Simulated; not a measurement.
# Pd3Tl3Ce3, PBE +U: a self-consistent calculation at fixed positions

Program: an electronic-structure code (development build), plane waves with its own PAW datasets. The cell is a slab in vacuum. It was generated, and needn't be a real material.

## Input

Lengths are in Å, energies in eV and positions fractional. Keys for the starting density, mixing and convergence are left out.

```yaml
crystal:
  lattice:
    - [10.988594, 0.0, 0.0]
    - [-2.570493, 7.30449, 0.0]
    - [0.0, 0.0, 14.311158]
  atoms:
    - { symbol: Pd, position: [0.903811, 0.985691, 0.038346], spin: 1.0 }
    - { symbol: Tl, position: [0.154547, 0.893624, 0.060594] }
    - { symbol: Tl, position: [0.654854, 0.707322, 0.072744] }
    - { symbol: Tl, position: [0.758877, 0.149113, 0.131232] }
    - { symbol: Pd, position: [0.234306, 0.619159, 0.07291], spin: 1.0 }
    - { symbol: Pd, position: [0.627303, 0.274636, 0.033362], spin: 1.0 }
    - { symbol: Ce, position: [0.458554, 0.920488, 0.109103], spin: -1.0 }
    - { symbol: Ce, position: [0.394403, 0.398909, 0.026404], spin: -1.0 }
    - { symbol: Ce, position: [0.885661, 0.502922, 0.060315], spin: -1.0 }
kpoints:
  mp_grid: { grid: [2, 3, 1], shift: [0.0, 0.0, 0.0] }
magnetization:
  spin_polarized: true
scf:
  occupations: { method: gaussian, width: 0.0319 }
hamiltonian:
  pseudopotentials: { kind: paw }
  xc: pbe
  hubbard:
    sites: [{ species: Ce, l: f, u_eff: 5.63 }]
    projectors: all-electron-ortho-atomic
basis:
  ecutwfc: 420
```

## Result

- Free energy: -74969.7432 eV per cell, -8329.9715 eV per atom (its zero depends on the PAW datasets)
- Energy extrapolated to zero smearing: -74969.7409 eV per cell
- Valence electrons: 129
- k-points at the start of the run: 4
- Spin: collinear
- Total spin moment of the cell: about -4.3 μB

Electrons near each atom are the smooth valence density's integral over a sphere (radii in Å: Pd 1.40, Tl 1.40, Ce 1.40). The spheres may overlap, only waves up to 11 Å⁻¹ are summed, and the values aren't ionic charges. The spin moments are the program's own, from other spheres that don't overlap.

| Atom | Electrons | Spin moment, μB |
|---|---|---|
| Pd 1 | 17.05 | -0.02 |
| Tl 2 | 11.31 | -0.01 |
| Tl 3 | 11.33 | -0.02 |
| Tl 4 | 11.54 | -0.01 |
| Pd 5 | 17.28 | 0.01 |
| Pd 6 | 17.38 | 0.01 |
| Ce 7 | 9.30 | -1.06 |
| Ce 8 | 9.24 | -1.07 |
| Ce 9 | 9.29 | -1.05 |

Long-wave Fourier components of the smooth valence density, as its integral over the cell times exp(-iG·r), in electrons:

| h k l | d, Å | Re | Im |
|---|---|---|---|
| 0 0 1 | 14.311 | 112 | -48.5 |
| 1 0 0 | 10.366 | -6.18 | 15.2 |
| 1 0 1 | 8.395 | 2.08 | 15.0 |
| 1 0 -1 | 8.395 | -10.9 | 8.92 |
| 0 1 0 | 7.304 | 5.74 | 4.43 |
| 1 -1 0 | 7.202 | -13.7 | 1.71 |
| 0 0 2 | 7.156 | 72.9 | -75.8 |
| 0 1 1 | 6.506 | 7.52 | -1.34 |
| 0 1 -1 | 6.506 | -1.46 | 9.03 |
| 1 -1 1 | 6.433 | -2.26 | 11.3 |
| 1 -1 -1 | 6.433 | -14.0 | -13.8 |
| 1 0 2 | 5.889 | 7.18 | 8.99 |
| 1 0 -2 | 5.889 | -8.46 | 2.11 |
| 1 1 0 | 5.212 | 36.1 | 22.9 |

This state isn't known to be the ground state. An open f shell has many self-consistent states, and a run often ends in a higher one.
